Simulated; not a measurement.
# NSm, a composed functional: a self-consistent calculation at fixed positions

Program: an electronic-structure code (development build), plane waves with its own PAW datasets. The cell matches entry 1537955 of the Crystallography Open Database, at 1.008 times its volume per atom.

## Input

Lengths are in Å, energies in eV and positions fractional. Keys for the starting density, mixing and convergence are left out.

```yaml
crystal:
  lattice:
    - [0.0, 2.521123, 2.521123]
    - [2.521123, 0.0, 2.521123]
    - [2.521123, 2.521123, 0.0]
  atoms:
    - { symbol: "N", position: [0.0, 0.0, 0.0] }
    - { symbol: Sm, position: [0.5, 0.5, 0.5] }
kpoints:
  mp_grid: { grid: [6, 6, 6], shift: [0.0, 0.0, 0.0] }
magnetization:
  spin_polarized: false
scf:
  occupations: { method: methfessel_paxton, width: 0.0743 }
hamiltonian:
  pseudopotentials: { kind: paw }
  xc: { exchange: r2scan, correlation: pbesol }
basis:
  ecutwfc: 500
```

## Result

- Free energy: -8653.2367 eV per cell, -4326.6184 eV per atom (its zero depends on the PAW datasets)
- Energy extrapolated to zero smearing: -8653.2374 eV per cell
- Valence electrons: 21
- k-points at the start of the run: 112 (the crystal's symmetry wasn't imposed)
- Spin: not polarised

Electrons near each atom are the smooth valence density's integral over a sphere (radii in Å: N 1.02, Sm 1.40). The spheres may overlap, only waves up to 11 Å⁻¹ are summed, and the values aren't ionic charges.

| Atom | Electrons |
|---|---|
| N 1 | 4.82 |
| Sm 2 | 13.73 |

Long-wave Fourier components of the smooth valence density, as its integral over the cell times exp(-iG·r), in electrons:

| h k l | d, Å | Re | Im |
|---|---|---|---|
| 0 0 1 | 2.911 | -4.95 | 0.00 |
| 0 1 0 | 2.911 | -4.97 | 0.00 |
| 1 0 0 | 2.911 | -4.95 | 0.00 |
| 1 1 1 | 2.911 | -4.95 | 0.00 |
| 0 1 1 | 2.521 | 10.1 | 0.00 |
| 1 0 1 | 2.521 | 10.1 | 0.00 |
| 1 1 0 | 2.521 | 10.1 | 0.00 |
| 0 1 -1 | 1.783 | 5.56 | 0.00 |
| 1 0 -1 | 1.783 | 5.59 | 0.00 |
| 1 1 2 | 1.783 | 5.59 | 0.00 |
| 1 2 1 | 1.783 | 5.56 | 0.00 |
| 1 -1 0 | 1.783 | 5.56 | 0.00 |
| 2 1 1 | 1.783 | 5.59 | 0.00 |
| 0 1 2 | 1.520 | -1.69 | 0.00 |

This state isn't known to be the ground state.
